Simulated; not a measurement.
# N4Sr4Li4, r2SCAN: a self-consistent calculation at fixed positions

Program: an electronic-structure code (development build), plane waves with its own PAW datasets. The cell is a known structure type with other elements put in, at an estimated volume. It was generated, and needn't be a real material.

## Input

Lengths are in Å, energies in eV and positions fractional. Keys for the starting density, mixing and convergence are left out.

```yaml
crystal:
  lattice:
    - [7.184482, 0.0, 0.0]
    - [0.0, 4.243334, 0.0]
    - [0.0, 0.0, 7.555179]
  atoms:
    - { symbol: "N", position: [0.27496, 0.25, 0.40622] }
    - { symbol: "N", position: [0.22504, 0.75, 0.90622] }
    - { symbol: "N", position: [0.77496, 0.25, 0.09378] }
    - { symbol: "N", position: [0.72504, 0.75, 0.59378] }
    - { symbol: Sr, position: [0.00642, 0.25, 0.70636] }
    - { symbol: Sr, position: [0.49358, 0.75, 0.20636] }
    - { symbol: Sr, position: [0.50642, 0.25, 0.79364] }
    - { symbol: Sr, position: [0.99358, 0.75, 0.29364] }
    - { symbol: Li, position: [0.157, 0.25, 0.074] }
    - { symbol: Li, position: [0.343, 0.75, 0.574] }
    - { symbol: Li, position: [0.657, 0.25, 0.426] }
    - { symbol: Li, position: [0.843, 0.75, 0.926] }
kpoints:
  mp_grid: { grid: [3, 4, 3], shift: [0.0, 0.0, 0.5] }
magnetization:
  spin_polarized: false
scf:
  occupations: { method: fermi_dirac }
  lower_state_search: "off"
hamiltonian:
  pseudopotentials: { kind: paw }
  xc: r2scan
basis:
  ecutwfc: 500
```

## Result

- Free energy: -16582.8730 eV per cell, -1381.9061 eV per atom (its zero depends on the PAW datasets)
- Energy extrapolated to zero smearing: -16582.8728 eV per cell
- Valence electrons: 72
- k-points at the start of the run: 12
- Spin: not polarised

Electrons near each atom are the smooth valence density's integral over a sphere (radii in Å: N 1.02, Sr 1.40, Li 1.40). The spheres may overlap, only waves up to 11 Å⁻¹ are summed, and the values aren't ionic charges.

| Atom | Electrons |
|---|---|
| N 1 | 4.49 |
| N 2 | 4.49 |
| N 3 | 4.49 |
| N 4 | 4.49 |
| Sr 5 | 8.00 |
| Sr 6 | 8.00 |
| Sr 7 | 8.00 |
| Sr 8 | 8.00 |
| Li 9 | 2.58 |
| Li 10 | 2.58 |
| Li 11 | 2.58 |
| Li 12 | 2.58 |

Long-wave Fourier components of the smooth valence density, as the integral over the cell of the density times exp(-iG·r), in electrons:

| h k l | d, Å | Re | Im |
|---|---|---|---|
| 1 0 1 | 5.206 | -0.69 | 0.00 |
| 1 0 -1 | 5.206 | -0.69 | 0.00 |
| 0 0 2 | 3.778 | -8.54 | 0.00 |
| 0 1 1 | 3.700 | 9.14 | 0.00 |
| 0 1 -1 | 3.700 | -9.14 | 0.00 |
| 2 0 0 | 3.592 | 3.57 | 0.00 |
| 1 0 2 | 3.344 | 8.55 | 0.00 |
| 1 0 -2 | 3.344 | -8.55 | 0.00 |
| 1 1 1 | 3.289 | 7.04 | 0.00 |
| 1 1 -1 | 3.289 | 7.04 | 0.00 |
| 1 -1 1 | 3.289 | -7.04 | 0.00 |
| 1 -1 -1 | 3.289 | -7.04 | 0.00 |
| 2 0 1 | 3.244 | 1.01 | 0.00 |
| 2 0 -1 | 3.244 | -1.01 | 0.00 |

This state isn't known to be the ground state.
